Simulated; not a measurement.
# Si2Y, r2SCAN: a self-consistent calculation at fixed positions

Program: an electronic-structure code (development build), plane waves with its own PAW datasets. The cell matches entry 1541215 of the Crystallography Open Database, at 0.978 times its volume per atom.

## Input

Lengths are in Å, energies in eV and positions fractional. Keys for the starting density, mixing and convergence are left out.

```yaml
crystal:
  lattice:
    - [3.822031, 0.0, 0.0]
    - [-1.911016, 3.309978, 0.0]
    - [0.0, 0.0, 4.109925]
  atoms:
    - { symbol: Si, position: [0.3333, 0.6667, 0.5] }
    - { symbol: Si, position: [0.6666, 0.3333, 0.5] }
    - { symbol: "Y", position: [0.0, 0.0, 0.0] }
kpoints:
  mp_grid: { grid: [5, 5, 5], shift: [0.0, 0.0, 0.5] }
magnetization:
  spin_polarized: false
scf:
  occupations: { method: fermi_dirac }
  lower_state_search: "off"
hamiltonian:
  pseudopotentials: { kind: paw }
  xc: r2scan
basis:
  ecutwfc: 500
```

## Result

- Free energy: -5139.2811 eV per cell, -1713.0937 eV per atom (its zero depends on the PAW datasets)
- Energy extrapolated to zero smearing: -5139.2673 eV per cell
- Valence electrons: 19
- k-points at the start of the run: 27
- Spin: not polarised

Electrons near each atom are the smooth valence density's integral over a sphere (radii in Å: Si 1.40, Y 1.40). The spheres may overlap, only waves up to 11 Å⁻¹ are summed, and the values aren't ionic charges.

| Atom | Electrons |
|---|---|
| Si 1 | 4.01 |
| Si 2 | 4.01 |
| Y 3 | 8.99 |

Long-wave Fourier components of the smooth valence density, as its integral over the cell times exp(-iG·r), in electrons:

| h k l | d, Å | Re | Im |
|---|---|---|---|
| 0 0 1 | 4.110 | 2.95 | 0.00 |
| 0 1 0 | 3.310 | 4.41 | 0.00 |
| 1 0 0 | 3.310 | 4.41 | 0.00 |
| 1 -1 0 | 3.310 | 4.41 | 0.00 |
| 0 1 1 | 2.578 | 4.93 | 0.00 |
| 0 1 -1 | 2.578 | 4.93 | 0.00 |
| 1 0 1 | 2.578 | 4.93 | 0.00 |
| 1 0 -1 | 2.578 | 4.93 | 0.00 |
| 1 -1 1 | 2.578 | 4.93 | 0.00 |
| 1 -1 -1 | 2.578 | 4.93 | 0.00 |
| 0 0 2 | 2.055 | 3.07 | 0.00 |
| 1 -2 0 | 1.911 | 2.44 | 0.00 |
| 1 1 0 | 1.911 | 2.44 | 0.00 |
| 2 -1 0 | 1.911 | 2.44 | 0.00 |

This state isn't known to be the ground state.
